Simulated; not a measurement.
# Cs3CrF6, r2SCAN: a self-consistent calculation at fixed positions

Program: an electronic-structure code (development build), plane waves with its own PAW datasets. The cell is a known structure type with other elements put in, then strained and with its atoms displaced. It was generated, and needn't be a real material.

## Input

Lengths are in Å, energies in eV and positions fractional. Keys for the starting density, mixing and convergence are left out.

```yaml
crystal:
  lattice:
    - [0.219014, 4.661688, 4.506723]
    - [4.772318, 0.163467, 4.56227]
    - [4.880654, 4.825571, 0.055131]
  atoms:
    - { symbol: Cs, position: [0.235462, 0.231767, 0.298124] }
    - { symbol: Cs, position: [0.743669, 0.731136, 0.753798] }
    - { symbol: Cs, position: [0.983052, 0.006598, 0.997302] }
    - { symbol: Cr, position: [0.495029, 0.512116, 0.519434] }
    - { symbol: F, position: [0.290663, 0.706457, 0.313969] }
    - { symbol: F, position: [0.331122, 0.656861, 0.707208] }
    - { symbol: F, position: [0.702011, 0.267248, 0.697646] }
    - { symbol: F, position: [0.687181, 0.306001, 0.285501] }
    - { symbol: F, position: [0.319667, 0.287244, 0.711947] }
    - { symbol: F, position: [0.667658, 0.706063, 0.334738] }
kpoints:
  mp_grid: { grid: [4, 4, 4], shift: [0.0, 0.0, 0.5] }
magnetization:
  spin_polarized: false
scf:
  occupations: { method: fermi_dirac }
  lower_state_search: "off"
hamiltonian:
  pseudopotentials: { kind: paw }
  xc: r2scan
basis:
  ecutwfc: 500
```

## Result

- Free energy: -25307.2841 eV per cell, -2530.7284 eV per atom (its zero depends on the PAW datasets)
- Energy extrapolated to zero smearing: -25307.0899 eV per cell
- Valence electrons: 83
- k-points at the start of the run: 32
- Spin: not polarised

Electrons near each atom are the smooth valence density's integral over a sphere (radii in Å: Cs 1.40, Cr 1.40, F 0.96). The spheres may overlap, only waves up to 11 Å⁻¹ are summed, and the values aren't ionic charges.

| Atom | Electrons |
|---|---|
| Cs 1 | 6.68 |
| Cs 2 | 6.68 |
| Cs 3 | 6.74 |
| Cr 4 | 16.61 |
| F 5 | 6.75 |
| F 6 | 6.94 |
| F 7 | 6.79 |
| F 8 | 6.72 |
| F 9 | 6.79 |
| F 10 | 6.88 |

Long-wave Fourier components of the smooth valence density, as its integral over the cell times exp(-iG·r), in electrons:

| h k l | d, Å | Re | Im |
|---|---|---|---|
| 1 1 1 | 5.504 | -17.9 | 2.02 |
| 0 0 1 | 5.417 | -20.2 | 2.57 |
| 0 1 0 | 5.261 | -17.5 | -0.47 |
| 1 0 0 | 5.176 | -20.9 | 0.33 |
| 0 1 1 | 4.707 | 21.7 | -4.19 |
| 1 0 1 | 4.653 | 21.0 | -0.94 |
| 1 1 0 | 4.506 | 22.2 | -0.52 |
| 1 1 2 | 3.431 | 13.7 | -7.54 |
| 1 2 1 | 3.295 | 13.1 | -0.58 |
| 0 1 -1 | 3.239 | 12.0 | 0.47 |
| 2 1 1 | 3.235 | 14.7 | -0.19 |
| 1 0 -1 | 3.217 | 14.8 | 3.28 |
| 1 -1 0 | 3.200 | 13.7 | 3.16 |
| 1 2 2 | 2.899 | -6.96 | 5.25 |

This state isn't known to be the ground state.
